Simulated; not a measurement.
# Ru4Hf4, r2SCAN +U: a self-consistent calculation at fixed positions

Program: an electronic-structure code (development build), plane waves with its own PAW datasets. The cell is strained, with displaced atoms. It was generated, and needn't be a real material.

## Input

Lengths are in Å, energies in eV and positions fractional. Keys for the starting density, mixing and convergence are left out.

```yaml
crystal:
  lattice:
    - [6.467627, -0.056339, 0.029944]
    - [-0.056339, 6.487548, 0.065199]
    - [0.014972, 0.0326, 3.229939]
  atoms:
    - { symbol: Ru, position: [0.271854, 0.286354, 0.544332] }
    - { symbol: Ru, position: [0.271767, 0.762503, 0.482056] }
    - { symbol: Ru, position: [0.769196, 0.263848, 0.483428] }
    - { symbol: Ru, position: [0.744505, 0.718134, 0.519693] }
    - { symbol: Hf, position: [0.006735, 0.003529, 0.994382] }
    - { symbol: Hf, position: [0.026364, 0.521709, 0.028155] }
    - { symbol: Hf, position: [0.529052, 0.012877, 0.027776] }
    - { symbol: Hf, position: [0.501147, 0.490786, 0.995761] }
kpoints:
  mp_grid: { grid: [3, 3, 6], shift: [0.5, 0.0, 0.5] }
magnetization:
  spin_polarized: false
scf:
  occupations: { method: fermi_dirac }
  lower_state_search: "off"
hamiltonian:
  pseudopotentials: { kind: paw }
  xc: r2scan
  hubbard:
    projectors: all-electron-ortho-atomic
    sites: [{ species: Hf, l: d, u_eff: 5.26 }]
basis:
  ecutwfc: 500
```

## Result

- Free energy: -86479.4907 eV per cell, -10809.9363 eV per atom (its zero depends on the PAW datasets)
- Energy extrapolated to zero smearing: -86479.4622 eV per cell
- Valence electrons: 168
- k-points at the start of the run: 27
- Spin: not polarised

Electrons near each atom are the smooth valence density's integral over a sphere (radii in Å: Ru 1.40, Hf 1.40). The spheres may overlap, only waves up to 11 Å⁻¹ are summed, and the values aren't ionic charges.

| Atom | Electrons |
|---|---|
| Ru 1 | 15.52 |
| Ru 2 | 15.42 |
| Ru 3 | 15.44 |
| Ru 4 | 15.43 |
| Hf 5 | 23.88 |
| Hf 6 | 24.10 |
| Hf 7 | 23.97 |
| Hf 8 | 24.29 |

Eigenvalues of the Hubbard occupation matrices (for one spin):

- Hf 5 5d: 0.20 0.21 0.27 0.29 0.34
- Hf 6 5d: 0.21 0.23 0.29 0.31 0.32
- Hf 7 5d: 0.20 0.22 0.28 0.29 0.33
- Hf 8 5d: 0.22 0.23 0.28 0.33 0.33

Long-wave Fourier components of the smooth valence density, as its integral over the cell times exp(-iG·r), in electrons:

| h k l | d, Å | Re | Im |
|---|---|---|---|
| 0 1 0 | 6.486 | -6.11 | -0.48 |
| 1 0 0 | 6.467 | -2.66 | -0.27 |
| 1 -1 0 | 4.620 | -0.12 | 1.21 |
| 1 1 0 | 4.540 | 2.28 | 7.84 |
| 0 2 0 | 3.243 | 32.2 | -2.56 |
| 2 0 0 | 3.233 | 29.9 | -6.80 |
| 0 0 1 | 3.229 | 31.1 | -3.35 |
| 1 -2 0 | 2.919 | -6.20 | 4.45 |
| 0 1 1 | 2.914 | 5.75 | -1.44 |
| 2 -1 0 | 2.914 | 0.69 | -1.43 |
| 1 0 1 | 2.900 | 3.09 | -1.00 |
| 1 2 0 | 2.879 | 8.68 | -5.52 |
| 1 0 -1 | 2.878 | 0.27 | -0.44 |
| 2 1 0 | 2.874 | 6.81 | -2.93 |

This state isn't known to be the ground state.
